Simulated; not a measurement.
# CuSrO2, LDA with spin-orbit coupling: a self-consistent calculation at fixed positions

Program: an electronic-structure code (development build), plane waves with its own PAW datasets. The cell is a known structure type with other elements put in, then strained and with its atoms displaced. It was generated, and needn't be a real material.

## Input

Lengths are in Å, energies in eV and positions fractional. Keys for the starting density, mixing and convergence are left out.

```yaml
crystal:
  lattice:
    - [1.770663, 3.0635, 0.010218]
    - [-1.86447, 3.117659, 0.026789]
    - [0.005294, -2.026895, 5.512148]
  atoms:
    - { symbol: Cu, position: [0.995094, 0.003841, 0.999479], spin: 1, spin_axis: [0.0009, -0.34512, 0.93856] }
    - { symbol: Sr, position: [0.433649, 0.491353, 0.519192] }
    - { symbol: O, position: [0.070094, 0.132092, 0.330509] }
    - { symbol: O, position: [0.897209, 0.921776, 0.713255] }
kpoints:
  mp_grid: { grid: [6, 6, 3], shift: [0.0, 0.5, 0.0] }
magnetization:
  noncollinear: true
  spin_orbit: true
scf:
  occupations: { method: fermi_dirac }
hamiltonian:
  pseudopotentials: { kind: paw_fr }
  xc: lda
basis:
  ecutwfc: 420
```

## Result

- Free energy: -11111.8146 eV per cell, -2777.9536 eV per atom (its zero depends on the PAW datasets)
- Energy extrapolated to zero smearing: -11111.7632 eV per cell
- Valence electrons: 41
- k-points at the start of the run: 108
- Spin: spinor wavefunctions
- Total spin moment of the cell: about (0.0, -0.3, 0.8) μB

Electrons near each atom are the smooth valence density's integral over a sphere (radii in Å: Cu 1.40, Sr 1.40, O 0.95). The spheres may overlap, only waves up to 11 Å⁻¹ are summed, and the values aren't ionic charges. The spin moments are the program's own, under a smooth weight round each atom that overlaps its neighbours', so an atom can show some of a neighbour's spin and they needn't add up to the total.

| Atom | Electrons | Spin moment (x, y, z), μB |
|---|---|---|
| Cu 1 | 19.81 | 0.00, -0.14, 0.37 |
| Sr 2 | 8.47 | 0.00, -0.01, 0.04 |
| O 3 | 5.65 | 0.00, -0.09, 0.25 |
| O 4 | 5.84 | 0.00, -0.11, 0.29 |

Long-wave Fourier components of the smooth valence density, as its integral over the cell times exp(-iG·r), in electrons:

| h k l | d, Å | Re | Im |
|---|---|---|---|
| 0 0 1 | 5.524 | 5.66 | 1.51 |
| 0 1 0 | 3.126 | 16.9 | -1.84 |
| 1 0 0 | 3.039 | 17.8 | -0.68 |
| 1 1 -1 | 3.031 | 17.2 | -2.13 |
| 0 1 -1 | 2.950 | 21.4 | 0.32 |
| 1 1 0 | 2.906 | 21.4 | 1.91 |
| 1 0 -1 | 2.898 | 19.5 | 3.05 |
| 0 0 2 | 2.762 | 12.0 | 0.79 |
| 0 1 1 | 2.537 | 10.5 | 1.53 |
| 1 0 1 | 2.476 | 10.4 | 1.71 |
| 1 1 -2 | 2.463 | 9.06 | 0.91 |
| 0 1 -2 | 2.277 | 2.42 | -2.05 |
| 1 1 1 | 2.273 | 2.56 | 0.55 |
| 1 0 -2 | 2.263 | 3.52 | -4.13 |

This state isn't known to be the ground state.
